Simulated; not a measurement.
# SnAs, a composed functional: a self-consistent calculation at fixed positions

Program: an electronic-structure code (development build), plane waves with its own PAW datasets. The cell is a known structure type with other elements put in, at an estimated volume. It was generated, and needn't be a real material.

## Input

Lengths are in Å, energies in eV and positions fractional. Keys for the starting density, mixing and convergence are left out.

```yaml
crystal:
  lattice:
    - [0.0, 3.016615, 3.016615]
    - [3.016615, 0.0, 3.016615]
    - [3.016615, 3.016615, 0.0]
  atoms:
    - { symbol: Sn, position: [0.0, 0.0, 0.0] }
    - { symbol: As, position: [0.25, 0.25, 0.25] }
kpoints:
  mp_grid: { grid: [5, 5, 5], shift: [0.0, 0.0, 0.0] }
magnetization:
  spin_polarized: false
scf:
  occupations: { method: fermi_dirac }
  lower_state_search: "off"
hamiltonian:
  pseudopotentials: { kind: paw }
  xc: { exchange: r2scan, correlation: pbe }
basis:
  ecutwfc: 500
```

## Result

- Free energy: -10901.7736 eV per cell, -5450.8868 eV per atom (its zero depends on the PAW datasets)
- Energy extrapolated to zero smearing: -10901.7327 eV per cell
- Valence electrons: 29
- k-points at the start of the run: 10
- Spin: not polarised

Electrons near each atom are the smooth valence density's integral over a sphere (radii in Å: Sn 1.40, As 1.40). The spheres may overlap, only waves up to 11 Å⁻¹ are summed, and the values aren't ionic charges.

| Atom | Electrons |
|---|---|
| Sn 1 | 12.30 |
| As 2 | 14.23 |

Long-wave Fourier components of the smooth valence density, as the integral over the cell of the density times exp(-iG·r), in electrons:

| h k l | d, Å | Re | Im |
|---|---|---|---|
| 0 0 1 | 3.483 | 9.10 | -11.0 |
| 0 1 0 | 3.483 | 9.10 | -11.0 |
| 1 0 0 | 3.483 | 9.10 | -11.0 |
| 1 1 1 | 3.483 | 9.10 | 11.0 |
| 0 1 1 | 3.017 | -1.93 | 0.00 |
| 1 0 1 | 3.017 | -1.93 | 0.00 |
| 1 1 0 | 3.017 | -1.93 | 0.00 |
| 0 1 -1 | 2.133 | 13.3 | 0.00 |
| 1 0 -1 | 2.133 | 13.3 | 0.00 |
| 1 1 2 | 2.133 | 13.3 | 0.00 |
| 1 2 1 | 2.133 | 13.3 | 0.00 |
| 1 -1 0 | 2.133 | 13.3 | 0.00 |
| 2 1 1 | 2.133 | 13.3 | 0.00 |
| 0 1 2 | 1.819 | 4.54 | 6.38 |

This state isn't known to be the ground state.
